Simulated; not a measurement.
# CB2TbNi2, r2SCAN +U: a self-consistent calculation at fixed positions

Program: an electronic-structure code (development build), plane waves with its own PAW datasets. The cell is strained, with displaced atoms. It was generated, and needn't be a real material.

## Input

Lengths are in Å, energies in eV and positions fractional. Keys for the starting density, mixing and convergence are left out.

```yaml
crystal:
  lattice:
    - [-0.015616, 3.593685, 0.01864]
    - [3.579088, -0.015616, -0.004726]
    - [1.788696, 1.761585, -5.322015]
  atoms:
    - { symbol: C, position: [0.990653, 0.001008, 0.00366] }
    - { symbol: B, position: [0.139974, 0.129704, 0.711258] }
    - { symbol: B, position: [0.866681, 0.850152, 0.283771] }
    - { symbol: Tb, position: [0.492996, 0.502452, 0.002852] }
    - { symbol: Ni, position: [0.738293, 0.226436, 0.51859] }
    - { symbol: Ni, position: [0.243574, 0.753618, 0.494093] }
kpoints:
  mp_grid: { grid: [5, 5, 4], shift: [0.5, 0.5, 0.5] }
magnetization:
  spin_polarized: true
scf:
  occupations: { method: fermi_dirac, width: 0.0989 }
hamiltonian:
  pseudopotentials: { kind: paw }
  xc: r2scan
  hubbard:
    projectors: all-electron-ortho-atomic
    sites: [{ species: Ni, l: d, u_eff: 3.37 }]
total_charge: 2
basis:
  ecutwfc: 500
```

## Result

- Free energy: -22240.1769 eV per cell, -3706.6962 eV per atom (its zero depends on the PAW datasets)
- Energy extrapolated to zero smearing: -22240.1268 eV per cell
- Valence electrons: 63
- k-points at the start of the run: 50
- Spin: collinear
- Total spin moment of the cell: about 7.9 μB

Electrons near each atom are the smooth valence density's integral over a sphere (radii in Å: C 1.06, B 1.15, Tb 1.40, Ni 1.38). The spheres may overlap, only waves up to 11 Å⁻¹ are summed, and the values aren't ionic charges. The spin moments are the program's own, from other spheres that don't overlap.

| Atom | Electrons | Spin moment, μB |
|---|---|---|
| C 1 | 4.02 | 0.00 |
| B 2 | 3.03 | -0.03 |
| B 3 | 3.10 | -0.03 |
| Tb 4 | 16.46 | 6.12 |
| Ni 5 | 17.74 | 0.87 |
| Ni 6 | 17.74 | 0.87 |

Long-wave Fourier components of the smooth valence density, as its integral over the cell times exp(-iG·r), in electrons:

| h k l | d, Å | Re | Im |
|---|---|---|---|
| 0 0 1 | 5.329 | -14.4 | 0.92 |
| 1 0 0 | 3.416 | -8.19 | -0.47 |
| 0 1 1 | 3.395 | -8.09 | 0.49 |
| 1 0 1 | 3.394 | -9.65 | -0.28 |
| 0 1 0 | 3.390 | -5.26 | 0.47 |
| 0 0 2 | 2.664 | 35.6 | -2.57 |
| 1 -1 0 | 2.547 | -11.0 | 0.67 |
| 1 0 -1 | 2.539 | -7.32 | -0.13 |
| 1 1 1 | 2.525 | -11.0 | -1.70 |
| 0 1 2 | 2.525 | -11.4 | 0.23 |
| 0 1 -1 | 2.518 | -13.6 | -0.47 |
| 1 0 2 | 2.513 | -6.21 | -0.16 |
| 1 -1 -1 | 2.306 | 33.5 | 1.68 |
| 1 -1 1 | 2.290 | 33.0 | -0.59 |

This state isn't known to be the ground state. An open f shell has many self-consistent states, and a run often ends in a higher one.
